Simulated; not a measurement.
# Se4ErNbRb2, PBE: a self-consistent calculation at fixed positions

Program: an electronic-structure code (development build), plane waves with its own PAW datasets. The cell is a crystal's, with a point defect. It was generated, and needn't be a real material.

## Input

Lengths are in Å, energies in eV and positions fractional. Keys for the starting density, mixing and convergence are left out.

```yaml
crystal:
  lattice:
    - [6.263708, 3.608682, -0.026091]
    - [-2.003085, 3.461775, 0.010167]
    - [2.053607, 1.205305, 7.838935]
  atoms:
    - { symbol: Se, position: [0.302479, 0.45483, 0.698359] }
    - { symbol: Se, position: [0.763409, 0.987577, 0.704321] }
    - { symbol: Se, position: [0.256569, 0.97552, 0.302536] }
    - { symbol: Se, position: [0.740648, 0.480138, 0.289987] }
    - { symbol: Er, position: [0.031654, 0.467245, 0.49501] }
    - { symbol: Nb, position: [0.508025, 0.994516, 0.536053] }
    - { symbol: Rb, position: [0.007963, 0.002115, 0.037524] }
    - { symbol: Rb, position: [0.492103, 0.544739, 0.003446] }
kpoints:
  mp_grid: { grid: [3, 5, 3], shift: [0.5, 0.5, 0.0] }
magnetization:
  spin_polarized: false
scf:
  occupations: { method: fermi_dirac }
  lower_state_search: "off"
hamiltonian:
  pseudopotentials: { kind: paw }
  xc: pbe
basis:
  ecutwfc: 420
```

## Result

- Free energy: -45058.3125 eV per cell, -5632.2891 eV per atom (its zero depends on the PAW datasets)
- Energy extrapolated to zero smearing: -45057.9615 eV per cell
- Valence electrons: 117
- k-points at the start of the run: 23
- Spin: not polarised

Electrons near each atom are the smooth valence density's integral over a sphere (radii in Å: Se 1.40, Er 1.40, Nb 1.40, Rb 1.40). The spheres may overlap, only waves up to 11 Å⁻¹ are summed, and the values aren't ionic charges.

| Atom | Electrons |
|---|---|
| Se 1 | 15.15 |
| Se 2 | 15.08 |
| Se 3 | 15.12 |
| Se 4 | 14.99 |
| Er 5 | 19.98 |
| Nb 6 | 11.04 |
| Rb 7 | 7.52 |
| Rb 8 | 7.52 |

Long-wave Fourier components of the smooth valence density, as its integral over the cell times exp(-iG·r), in electrons:

| h k l | d, Å | Re | Im |
|---|---|---|---|
| 0 0 1 | 7.847 | -34.0 | -0.25 |
| 1 0 0 | 6.924 | 3.26 | -3.34 |
| 1 0 1 | 6.140 | -8.18 | -2.44 |
| 1 0 -1 | 4.580 | -6.26 | 9.51 |
| 0 1 0 | 3.999 | -7.26 | -3.92 |
| 1 0 2 | 3.932 | 13.3 | -1.82 |
| 0 0 2 | 3.924 | -7.24 | -6.04 |
| 0 1 1 | 3.571 | 9.88 | 7.05 |
| 2 0 1 | 3.569 | -8.65 | 6.71 |
| 0 1 -1 | 3.556 | 4.97 | 2.86 |
| 1 -1 0 | 3.468 | -6.93 | 6.16 |
| 2 0 0 | 3.462 | -12.9 | 1.96 |
| 1 1 0 | 3.458 | -9.64 | -1.21 |
| 1 1 1 | 3.353 | -13.6 | -6.99 |

This state isn't known to be the ground state.
